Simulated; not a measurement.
# Sb2Rb2Mn2, r2SCANh: a self-consistent calculation at fixed positions

Program: an electronic-structure code (development build), plane waves with its own PAW datasets. The cell matches entry 1538916 of the Crystallography Open Database, at 0.999 times its volume per atom.

## Input

Lengths are in Å, energies in eV and positions fractional. Keys for the starting density, mixing and convergence are left out.

```yaml
crystal:
  lattice:
    - [4.73058, 0.0, 0.0]
    - [0.0, 4.73058, 0.0]
    - [0.0, 0.0, 8.46025]
  atoms:
    - { symbol: Sb, position: [0.0, 0.5, 0.178], spin: 0.0 }
    - { symbol: Sb, position: [0.5, 0.0, 0.822], spin: 0.0 }
    - { symbol: Rb, position: [0.0, 0.5, 0.646], spin: 0.0 }
    - { symbol: Rb, position: [0.5, 0.0, 0.354], spin: 0.0 }
    - { symbol: Mn, position: [0.0, 0.0, 0.0], spin: 4.5 }
    - { symbol: Mn, position: [0.5, 0.5, 0.0], spin: -4.5 }
kpoints:
  mp_grid: { grid: [2, 2, 1], shift: [0, 0, 0] }
magnetization:
  spin_polarized: true
scf:
  occupations: { method: fermi_dirac, width: 0.0202 }
hamiltonian:
  pseudopotentials: { kind: paw }
  xc: r2scanh
basis:
  ecutwfc: 500
```

## Result

The hybrid ran on the mesh above. Its free energy and density were then corrected to a 4×4×2 mesh, by adding the change that an r2SCAN run showed between the two meshes.

- Free energy: -27364.3771 eV per cell, -4560.7295 eV per atom (its zero depends on the PAW datasets)
- Valence electrons: 78
- k-points at the start of the run: 3
- Spin: collinear
- Total spin moment of the cell: about 0.0 μB

Electrons near each atom are the smooth valence density's integral over a sphere (radii in Å: Sb 1.40, Rb 1.40, Mn 1.40). The spheres may overlap, only waves up to 11 Å⁻¹ are summed, and the values aren't ionic charges. The spin moments are the program's own, from other spheres that don't overlap.

| Atom | Electrons | Spin moment, μB |
|---|---|---|
| Sb 1 | 13.28 | 0.00 |
| Sb 2 | 13.28 | 0.00 |
| Rb 3 | 7.48 | 0.00 |
| Rb 4 | 7.48 | 0.00 |
| Mn 5 | 13.91 | 4.37 |
| Mn 6 | 13.91 | -4.37 |

Long-wave Fourier components of the smooth valence density, as its integral over the cell times exp(-iG·r), in electrons:

| h k l | d, Å | Re | Im |
|---|---|---|---|
| 0 0 1 | 8.460 | 31.0 | 0.00 |
| 0 0 2 | 4.230 | 6.99 | 0.00 |
| 0 1 1 | 4.129 | 0.00 | 11.1 |
| 0 1 -1 | 4.129 | 0.00 | -11.1 |
| 1 0 1 | 4.129 | 0.00 | -11.1 |
| 1 0 -1 | 4.129 | 0.00 | 11.1 |
| 1 1 0 | 3.345 | -7.14 | 0.00 |
| 1 -1 0 | 3.345 | -7.14 | 0.00 |
| 0 1 2 | 3.153 | 0.00 | 23.1 |
| 0 1 -2 | 3.153 | 0.00 | -23.1 |
| 1 0 2 | 3.153 | 0.00 | -23.1 |
| 1 0 -2 | 3.153 | 0.00 | 23.1 |
| 1 1 1 | 3.111 | 18.4 | 0.00 |
| 1 1 -1 | 3.111 | 18.4 | 0.00 |

This state isn't known to be the ground state.
